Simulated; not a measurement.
# La2Se4V2O2, LDA: a self-consistent calculation at fixed positions

Program: an electronic-structure code (development build), plane waves with its own PAW datasets. The cell matches entry 7042686 of the Crystallography Open Database, at 1.030 times its volume per atom.

## Input

Lengths are in Å, energies in eV and positions fractional. Keys for the starting density, mixing and convergence are left out.

```yaml
crystal:
  lattice:
    - [5.91372801, 1.96201922, 0.0]
    - [5.91372801, -1.96201922, 0.0]
    - [0.02850853, 0.0, -8.51948666]
  symmetry: { detect: false, time_reversal: true }
  atoms:
    - { symbol: La, position: [0.23032, 0.23032, 0.80207] }
    - { symbol: La, position: [0.76968, 0.76968, 0.19793] }
    - { symbol: Se, position: [0.95307, 0.95307, 0.80056] }
    - { symbol: Se, position: [0.04693, 0.04693, 0.19944] }
    - { symbol: Se, position: [0.64068, 0.64068, 0.53517] }
    - { symbol: Se, position: [0.35932, 0.35932, 0.46483] }
    - { symbol: V, position: [0.5, 0.5, 0.0], spin: 2.0 }
    - { symbol: V, position: [0.0, 0.0, 0.5], spin: -2.0 }
    - { symbol: O, position: [0.6629, 0.6629, 0.9418] }
    - { symbol: O, position: [0.3371, 0.3371, 0.0582] }
kpoints:
  mp_grid: { grid: [5, 5, 2], shift: [0.0, 0.0, 0.0] }
magnetization:
  spin_polarized: true
scf:
  occupations: { method: fermi_dirac }
  lower_state_search: standard
hamiltonian:
  pseudopotentials: { kind: paw }
  xc: lda
basis:
  ecutwfc: 420
```

## Result

- Free energy: -40530.5085 eV per cell, -4053.0509 eV per atom (its zero depends on the PAW datasets)
- Energy extrapolated to zero smearing: -40530.3772 eV per cell
- Valence electrons: 124
- k-points at the start of the run: 26
- Spin: collinear
- Total spin moment of the cell: about -4.0 μB

Electrons near each atom are the smooth valence density's integral over a sphere (radii in Å: La 1.40, Se 1.40, V 1.40, O 0.95). The spheres may overlap, only waves up to 11 Å⁻¹ are summed, and the values aren't ionic charges. The spin moments are the program's own, from other spheres that don't overlap.

| Atom | Electrons | Spin moment, μB |
|---|---|---|
| La 1 | 8.18 | -0.02 |
| La 2 | 8.18 | -0.02 |
| Se 3 | 15.10 | 0.04 |
| Se 4 | 15.10 | 0.04 |
| Se 5 | 15.08 | 0.05 |
| Se 6 | 15.08 | 0.05 |
| V 7 | 12.29 | -1.44 |
| V 8 | 12.06 | -1.81 |
| O 9 | 5.65 | 0.00 |
| O 10 | 5.65 | 0.00 |

Long-wave Fourier components of the smooth valence density, as its integral over the cell times exp(-iG·r), in electrons:

| h k l | d, Å | Re | Im |
|---|---|---|---|
| 0 0 1 | 8.520 | -3.24 | 0.00 |
| 1 1 0 | 5.914 | 20.0 | 0.00 |
| 1 1 1 | 4.866 | 1.42 | 0.00 |
| 1 1 -1 | 4.850 | 4.95 | 0.00 |
| 0 0 2 | 4.260 | 20.7 | 0.00 |
| 0 1 0 | 3.724 | 4.04 | 0.00 |
| 1 0 0 | 3.724 | 4.04 | 0.00 |
| 1 1 2 | 3.462 | -8.22 | 0.00 |
| 1 1 -2 | 3.451 | 12.9 | 0.00 |
| 0 1 1 | 3.414 | -5.00 | 0.00 |
| 1 0 1 | 3.414 | -5.00 | 0.00 |
| 0 1 -1 | 3.411 | 3.63 | 0.00 |
| 1 0 -1 | 3.411 | 3.63 | 0.00 |
| 2 2 0 | 2.957 | 6.48 | 0.00 |

This state isn't known to be the ground state.
